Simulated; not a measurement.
# Cd2Cr2F12, PBE: a self-consistent calculation at fixed positions

Program: an electronic-structure code (development build), plane waves with its own PAW datasets. The cell is strained, with displaced atoms. It was generated, and needn't be a real material.

## Input

Lengths are in Å, energies in eV and positions fractional. Keys for the starting density, mixing and convergence are left out.

```yaml
crystal:
  lattice:
    - [7.880634, 4.499391, -0.054111]
    - [-2.609004, 4.468433, 0.004693]
    - [-0.035775, -2.994663, 4.604807]
  atoms:
    - { symbol: Cd, position: [0.248448, 0.755561, 0.494409] }
    - { symbol: Cd, position: [0.755919, 0.260471, 0.508097] }
    - { symbol: Cr, position: [0.000782, 0.982845, 0.006555] }
    - { symbol: Cr, position: [0.502579, 0.496768, 0.006733] }
    - { symbol: F, position: [0.11336, 0.748938, 0.793219] }
    - { symbol: F, position: [0.604775, 0.243022, 0.78066] }
    - { symbol: F, position: [0.464861, 0.680279, 0.776793] }
    - { symbol: F, position: [0.963823, 0.188547, 0.782067] }
    - { symbol: F, position: [0.319245, 0.225534, 0.767674] }
    - { symbol: F, position: [0.814884, 0.746023, 0.786762] }
    - { symbol: F, position: [0.394025, 0.759743, 0.218526] }
    - { symbol: F, position: [0.887821, 0.257399, 0.22871] }
    - { symbol: F, position: [0.040615, 0.818257, 0.23398] }
    - { symbol: F, position: [0.540884, 0.322031, 0.220825] }
    - { symbol: F, position: [0.18116, 0.256452, 0.224301] }
    - { symbol: F, position: [0.684036, 0.761815, 0.219689] }
kpoints:
  mp_grid: { grid: [2, 4, 4], shift: [0.5, 0.0, 0.0] }
magnetization:
  spin_polarized: false
scf:
  occupations: { method: fermi_dirac }
  lower_state_search: "off"
hamiltonian:
  pseudopotentials: { kind: paw }
  xc: pbe
basis:
  ecutwfc: 420
```

## Result

- Free energy: -32967.4530 eV per cell, -2060.4658 eV per atom (its zero depends on the PAW datasets)
- Energy extrapolated to zero smearing: -32967.0938 eV per cell
- Valence electrons: 152
- k-points at the start of the run: 16
- Spin: not polarised

Electrons near each atom are the smooth valence density's integral over a sphere (radii in Å: Cd 1.40, Cr 1.40, F 0.96). The spheres may overlap, only waves up to 11 Å⁻¹ are summed, and the values aren't ionic charges.

| Atom | Electrons |
|---|---|
| Cd 1 | 18.57 |
| Cd 2 | 18.56 |
| Cr 3 | 15.08 |
| Cr 4 | 15.28 |
| F 5 | 6.71 |
| F 6 | 6.71 |
| F 7 | 6.69 |
| F 8 | 6.69 |
| F 9 | 6.72 |
| F 10 | 6.72 |
| F 11 | 6.70 |
| F 12 | 6.70 |
| F 13 | 6.74 |
| F 14 | 6.73 |
| F 15 | 6.70 |
| F 16 | 6.71 |

Long-wave Fourier components of the smooth valence density, as its integral over the cell times exp(-iG·r), in electrons:

| h k l | d, Å | Re | Im |
|---|---|---|---|
| 1 0 0 | 8.588 | 0.42 | 0.24 |
| 1 0 -1 | 4.740 | 0.09 | 1.24 |
| 0 0 1 | 4.598 | 3.21 | -0.89 |
| 0 1 0 | 4.513 | 0.37 | 0.91 |
| 0 1 -1 | 4.506 | -1.29 | 1.59 |
| 1 -1 0 | 4.299 | -0.20 | -3.24 |
| 2 0 0 | 4.294 | 0.44 | -0.26 |
| 1 1 -1 | 4.263 | -0.18 | 4.42 |
| 2 0 -1 | 3.812 | 58.3 | -1.19 |
| 1 -1 1 | 3.764 | 57.4 | -1.41 |
| 1 1 0 | 3.747 | 57.2 | -1.98 |
| 1 0 1 | 3.599 | -1.61 | -0.01 |
| 2 -1 0 | 3.406 | -2.22 | 0.24 |
| 2 1 -1 | 3.373 | -2.21 | 0.34 |

This state isn't known to be the ground state.
